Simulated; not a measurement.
# RuHf, PBE: a self-consistent calculation at fixed positions

Program: an electronic-structure code (development build), plane waves with its own PAW datasets. The cell is a known structure type with other elements put in, then strained and with its atoms displaced. It was generated, and needn't be a real material.

## Input

Lengths are in Å, energies in eV and positions fractional. Keys for the starting density, mixing and convergence are left out.

```yaml
crystal:
  lattice:
    - [3.292659, -0.057564, -0.032131]
    - [-0.057564, 3.295291, -0.045801]
    - [-0.032131, -0.045801, 3.280242]
  atoms:
    - { symbol: Ru, position: [0.521254, 0.45963, 0.489713] }
    - { symbol: Hf, position: [0.989852, 0.995712, 0.041089] }
kpoints:
  mp_grid: { grid: [6, 6, 6], shift: [0.5, 0.0, 0.0] }
magnetization:
  spin_polarized: false
scf:
  occupations: { method: fermi_dirac }
  lower_state_search: "off"
hamiltonian:
  pseudopotentials: { kind: paw }
  xc: pbe
basis:
  ecutwfc: 420
```

## Result

- Free energy: -21601.3999 eV per cell, -10800.6999 eV per atom (its zero depends on the PAW datasets)
- Energy extrapolated to zero smearing: -21601.3887 eV per cell
- Valence electrons: 42
- k-points at the start of the run: 108
- Spin: not polarised

Electrons near each atom are the smooth valence density's integral over a sphere (radii in Å: Ru 1.40, Hf 1.40). The spheres may overlap, only waves up to 11 Å⁻¹ are summed, and the values aren't ionic charges.

| Atom | Electrons |
|---|---|
| Ru 1 | 15.22 |
| Hf 2 | 24.09 |

Long-wave Fourier components of the smooth valence density, as its integral over the cell times exp(-iG·r), in electrons:

| h k l | d, Å | Re | Im |
|---|---|---|---|
| 0 1 0 | 3.293 | 8.25 | -2.16 |
| 1 0 0 | 3.291 | 7.98 | 2.59 |
| 0 0 1 | 3.279 | 7.33 | -5.40 |
| 1 -1 0 | 2.370 | 21.3 | -2.27 |
| 0 1 -1 | 2.357 | 21.0 | 5.42 |
| 1 0 -1 | 2.347 | 20.7 | 3.08 |
| 1 0 1 | 2.299 | 20.9 | -3.20 |
| 0 1 1 | 2.291 | 20.3 | -0.98 |
| 1 1 0 | 2.288 | 20.9 | 2.11 |
| 1 -1 1 | 1.926 | 6.26 | -0.86 |
| 1 -1 -1 | 1.915 | 6.29 | 5.64 |
| 1 1 -1 | 1.907 | 5.54 | 3.62 |
| 1 1 1 | 1.847 | 6.00 | -2.72 |
| 0 2 0 | 1.646 | 12.6 | 2.38 |

This state isn't known to be the ground state.
